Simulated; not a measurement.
# NY, a composed functional: a self-consistent calculation at fixed positions

Program: an electronic-structure code (development build), plane waves with its own PAW datasets. The cell is a known structure type with other elements put in, at an estimated volume, with no exact symmetry. It was generated, and needn't be a real material.

## Input

Lengths are in Å, energies in eV and positions fractional. Keys for the starting density, mixing and convergence are left out.

```yaml
crystal:
  lattice:
    - [-0.03921504, 2.560615, 2.55273371]
    - [2.4619203, -0.01269081, 2.52620948]
    - [2.44841518, 2.52058466, 0.00081531]
  atoms:
    - { symbol: "N", position: [0.96708, 0.945574, 0.999788] }
    - { symbol: "Y", position: [0.528925, 0.569922, 0.486924] }
kpoints:
  mp_grid: { grid: [6, 6, 6], shift: [0.5, 0.0, 0.5] }
magnetization:
  spin_polarized: false
scf:
  occupations: { method: fermi_dirac }
  lower_state_search: "off"
hamiltonian:
  pseudopotentials: { kind: paw }
  xc:
    exchange: { pbe: { weight: 1.0, kappa: 1.055, mu: 0.1744 } }
    correlation: lyp
basis:
  ecutwfc: 420
```

## Result

- Free energy: -4206.6500 eV per cell, -2103.3250 eV per atom (its zero depends on the PAW datasets)
- Energy extrapolated to zero smearing: -4206.6500 eV per cell
- Valence electrons: 16
- k-points at the start of the run: 108
- Spin: not polarised

Electrons near each atom are the smooth valence density's integral over a sphere (radii in Å: N 1.02, Y 1.40). The spheres may overlap, only waves up to 11 Å⁻¹ are summed, and the values aren't ionic charges.

| Atom | Electrons |
|---|---|
| N 1 | 4.87 |
| Y 2 | 9.14 |

Long-wave Fourier components of the smooth valence density, as its integral over the cell times exp(-iG·r), in electrons:

| h k l | d, Å | Re | Im |
|---|---|---|---|
| 1 0 0 | 2.950 | -1.67 | 1.66 |
| 0 1 0 | 2.909 | -1.38 | 3.35 |
| 1 1 1 | 2.889 | -1.45 | 4.44 |
| 0 0 1 | 2.889 | -1.62 | -0.41 |
| 1 0 1 | 2.546 | 7.32 | 0.21 |
| 1 1 0 | 2.539 | 6.05 | -0.86 |
| 0 1 1 | 2.474 | 6.64 | -0.43 |
| 2 1 1 | 1.808 | 2.88 | -0.34 |
| 1 -1 0 | 1.793 | 3.73 | 0.33 |
| 0 1 -1 | 1.788 | 3.39 | -0.52 |
| 1 0 -1 | 1.781 | 3.59 | -0.23 |
| 1 2 1 | 1.763 | 2.14 | -0.52 |
| 1 1 2 | 1.756 | 3.19 | -0.11 |
| 2 0 1 | 1.546 | -0.37 | 0.84 |

This state isn't known to be the ground state.
